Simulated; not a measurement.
# Sn3Rh3Tm3, PBE: a self-consistent calculation at fixed positions

Program: an electronic-structure code (development build), plane waves with its own PAW datasets. The cell is strained, with displaced atoms. It was generated, and needn't be a real material.

## Input

Lengths are in Å, energies in eV and positions fractional. Keys for the starting density, mixing and convergence are left out.

```yaml
crystal:
  lattice:
    - [4.063354, 6.556409, -0.108692]
    - [-3.829681, 6.421498, 0.018836]
    - [-0.062436, -0.025399, 3.725933]
  atoms:
    - { symbol: Sn, position: [0.733697, 0.264396, 0.490229] }
    - { symbol: Sn, position: [0.281673, 0.0087, 0.498381] }
    - { symbol: Sn, position: [0.001682, 0.712327, 0.482487] }
    - { symbol: Rh, position: [0.318444, 0.320803, 0.465246], spin: 1.0 }
    - { symbol: Rh, position: [0.671201, 0.686546, 0.523401], spin: -1.0 }
    - { symbol: Tm, position: [0.391555, 0.596594, 0.942978], spin: 2.0 }
    - { symbol: Tm, position: [0.597378, 0.000742, 0.019827], spin: -2.0 }
    - { symbol: Tm, position: [0.018916, 0.38477, 0.026173], spin: 2.0 }
    - { symbol: Rh, position: [0.002858, 0.000502, 0.990999], spin: -1.0 }
kpoints:
  mp_grid: { grid: [3, 3, 5], shift: [0.0, 0.5, 0.0] }
magnetization:
  spin_polarized: true
scf:
  occupations: { method: fermi_dirac }
hamiltonian:
  pseudopotentials: { kind: paw }
  xc: pbe
basis:
  ecutwfc: 420
```

## Result

- Free energy: -76022.1579 eV per cell, -8446.9064 eV per atom (its zero depends on the PAW datasets)
- Energy extrapolated to zero smearing: -76021.7880 eV per cell
- Valence electrons: 162
- k-points at the start of the run: 23
- Spin: collinear
- Total spin moment of the cell: about 1.4 μB

Electrons near each atom are the smooth valence density's integral over a sphere (radii in Å: Sn 1.40, Rh 1.40, Tm 1.40). The spheres may overlap, only waves up to 11 Å⁻¹ are summed, and the values aren't ionic charges. The spin moments are the program's own, from other spheres that don't overlap.

| Atom | Electrons | Spin moment, μB |
|---|---|---|
| Sn 1 | 12.31 | 0.00 |
| Sn 2 | 12.47 | 0.00 |
| Sn 3 | 12.41 | 0.00 |
| Rh 4 | 16.43 | 0.02 |
| Rh 5 | 16.24 | 0.00 |
| Tm 6 | 20.84 | 1.43 |
| Tm 7 | 20.94 | -1.46 |
| Tm 8 | 20.98 | 1.46 |
| Rh 9 | 16.25 | 0.01 |

Long-wave Fourier components of the smooth valence density, as its integral over the cell times exp(-iG·r), in electrons:

| h k l | d, Å | Re | Im |
|---|---|---|---|
| 1 0 0 | 6.845 | -2.31 | -4.32 |
| 0 1 0 | 6.637 | -0.84 | -2.73 |
| 1 1 0 | 6.486 | -11.1 | 1.44 |
| 1 -1 0 | 3.943 | 3.40 | 20.8 |
| 2 1 0 | 3.848 | 2.93 | -13.1 |
| 1 2 0 | 3.737 | -0.68 | 12.5 |
| 0 0 1 | 3.724 | 10.3 | -0.83 |
| 2 0 0 | 3.422 | 15.0 | -3.26 |
| 1 0 -1 | 3.321 | 5.21 | 3.25 |
| 0 2 0 | 3.318 | 12.8 | -2.00 |
| 0 1 1 | 3.277 | -2.17 | -5.22 |
| 1 1 -1 | 3.248 | 6.59 | -9.29 |
| 2 2 0 | 3.243 | 27.7 | 2.36 |
| 1 0 1 | 3.224 | 7.42 | -7.71 |

This state isn't known to be the ground state. An open f shell has many self-consistent states, and a run often ends in a higher one.
